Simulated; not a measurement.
# Ag2Si2EuTe2Li4, a composed functional: a self-consistent calculation at fixed positions

Program: an electronic-structure code (development build), plane waves with its own PAW datasets. The cell is a stack of two films. It was generated, and needn't be a real material.

## Input

Lengths are in Å, energies in eV and positions fractional. Keys for the starting density, mixing and convergence are left out.

```yaml
crystal:
  lattice:
    - [5.218429, -0.009102, -0.007433]
    - [1.880916, -4.119445, -0.039467]
    - [-0.016082, 0.105991, 11.919925]
  atoms:
    - { symbol: Ag, position: [0.829777, 0.346437, 0.10047] }
    - { symbol: Ag, position: [0.987266, 0.749281, 0.299149] }
    - { symbol: Si, position: [0.761165, 0.377817, 0.346767] }
    - { symbol: Si, position: [0.06379, 0.727866, 0.047979] }
    - { symbol: Eu, position: [0.411869, 0.041689, 0.199447] }
    - { symbol: Te, position: [0.894361, 0.639737, 0.563891] }
    - { symbol: Te, position: [0.229247, 0.972563, 0.843737] }
    - { symbol: Li, position: [0.231088, 0.980617, 0.628291] }
    - { symbol: Li, position: [0.566296, 0.306213, 0.90484] }
    - { symbol: Li, position: [0.5633, 0.308631, 0.491139] }
    - { symbol: Li, position: [0.889986, 0.643621, 0.769803] }
kpoints:
  mp_grid: { grid: [4, 5, 2], shift: [0.5, 0.0, 0.5] }
magnetization:
  spin_polarized: false
scf:
  occupations: { method: fermi_dirac }
  lower_state_search: "off"
hamiltonian:
  pseudopotentials: { kind: paw }
  xc: { exchange: { rpbe: 0.61, slater: 0.39 }, correlation: lyp }
basis:
  ecutwfc: 420
```

## Result

- Free energy: -39548.7768 eV per cell, -3595.3433 eV per atom (its zero depends on the PAW datasets)
- Energy extrapolated to zero smearing: -39548.3060 eV per cell
- Valence electrons: 107
- k-points at the start of the run: 20
- Spin: not polarised

Electrons near each atom are the smooth valence density's integral over a sphere (radii in Å: Ag 1.40, Si 1.40, Eu 1.40, Te 1.40, Li 1.40). The spheres may overlap, only waves up to 11 Å⁻¹ are summed, and the values aren't ionic charges.

| Atom | Electrons |
|---|---|
| Ag 1 | 18.14 |
| Ag 2 | 18.13 |
| Si 3 | 3.20 |
| Si 4 | 3.03 |
| Eu 5 | 14.70 |
| Te 6 | 14.19 |
| Te 7 | 14.18 |
| Li 8 | 2.63 |
| Li 9 | 2.52 |
| Li 10 | 2.84 |
| Li 11 | 2.70 |

Long-wave Fourier components of the smooth valence density, as its integral over the cell times exp(-iG·r), in electrons:

| h k l | d, Å | Re | Im |
|---|---|---|---|
| 0 0 1 | 11.918 | 8.07 | -22.9 |
| 0 0 2 | 5.959 | -13.6 | -10.2 |
| 1 0 0 | 4.743 | 24.4 | 6.17 |
| 1 0 1 | 4.415 | 3.67 | -9.50 |
| 1 0 -1 | 4.400 | -19.3 | -2.02 |
| 0 1 0 | 4.116 | 4.54 | 9.25 |
| 1 1 0 | 4.057 | -10.7 | -8.83 |
| 0 0 3 | 3.973 | -16.5 | 13.7 |
| 0 1 -1 | 3.912 | 11.3 | -21.2 |
| 0 1 1 | 3.869 | 6.39 | -17.4 |
| 1 1 -1 | 3.856 | 2.38 | -24.8 |
| 1 1 1 | 3.825 | 23.8 | -16.4 |
| 1 0 2 | 3.720 | 18.6 | 15.3 |
| 1 0 -2 | 3.702 | -16.9 | 15.8 |

This state isn't known to be the ground state.
